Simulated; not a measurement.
# YSbRh, PBE: a self-consistent calculation at fixed positions

Program: an electronic-structure code (development build), plane waves with its own PAW datasets. The cell is a known structure type with other elements put in, at an estimated volume. It was generated, and needn't be a real material.

## Input

Lengths are in Å, energies in eV and positions fractional. Keys for the starting density, mixing and convergence are left out.

```yaml
crystal:
  lattice:
    - [0.0, 3.265374, 3.265374]
    - [3.265374, 0.0, 3.265374]
    - [3.265374, 3.265374, 0.0]
  atoms:
    - { symbol: "Y", position: [0.5, 0.5, 0.5] }
    - { symbol: Sb, position: [0.0, 0.0, 0.0] }
    - { symbol: Rh, position: [0.25, 0.25, 0.25] }
kpoints:
  mp_grid: { grid: [5, 5, 5], shift: [0.0, 0.0, 0.0] }
magnetization:
  spin_polarized: false
scf:
  occupations: { method: cold, width: 0.0578 }
  lower_state_search: "off"
hamiltonian:
  pseudopotentials: { kind: paw }
  xc: pbe
basis:
  ecutwfc: 420
```

## Result

- Free energy: -16738.8756 eV per cell, -5579.6252 eV per atom (its zero depends on the PAW datasets)
- Energy extrapolated to zero smearing: -16738.8745 eV per cell
- Valence electrons: 43
- k-points at the start of the run: 10
- Spin: not polarised

Electrons near each atom are the smooth valence density's integral over a sphere (radii in Å: Y 1.40, Sb 1.40, Rh 1.40). The spheres may overlap, only waves up to 11 Å⁻¹ are summed, and the values aren't ionic charges.

| Atom | Electrons |
|---|---|
| Y 1 | 8.99 |
| Sb 2 | 13.18 |
| Rh 3 | 16.39 |

Long-wave Fourier components of the smooth valence density, as the integral over the cell of the density times exp(-iG·r), in electrons:

| h k l | d, Å | Re | Im |
|---|---|---|---|
| 0 0 1 | 3.771 | 3.89 | -12.7 |
| 0 1 0 | 3.771 | 3.89 | -12.7 |
| 1 0 0 | 3.771 | 3.89 | -12.7 |
| 1 1 1 | 3.771 | 3.89 | 12.7 |
| 0 1 1 | 3.265 | 3.74 | 0.00 |
| 1 0 1 | 3.265 | 3.74 | 0.00 |
| 1 1 0 | 3.265 | 3.74 | 0.00 |
| 0 1 -1 | 2.309 | 18.7 | 0.00 |
| 1 0 -1 | 2.309 | 18.7 | 0.00 |
| 1 1 2 | 2.309 | 18.7 | 0.00 |
| 1 -1 0 | 2.309 | 18.7 | 0.00 |
| 1 2 1 | 2.309 | 18.7 | 0.00 |
| 2 1 1 | 2.309 | 18.7 | 0.00 |
| 1 1 -1 | 1.969 | 2.96 | -6.42 |

This state isn't known to be the ground state.
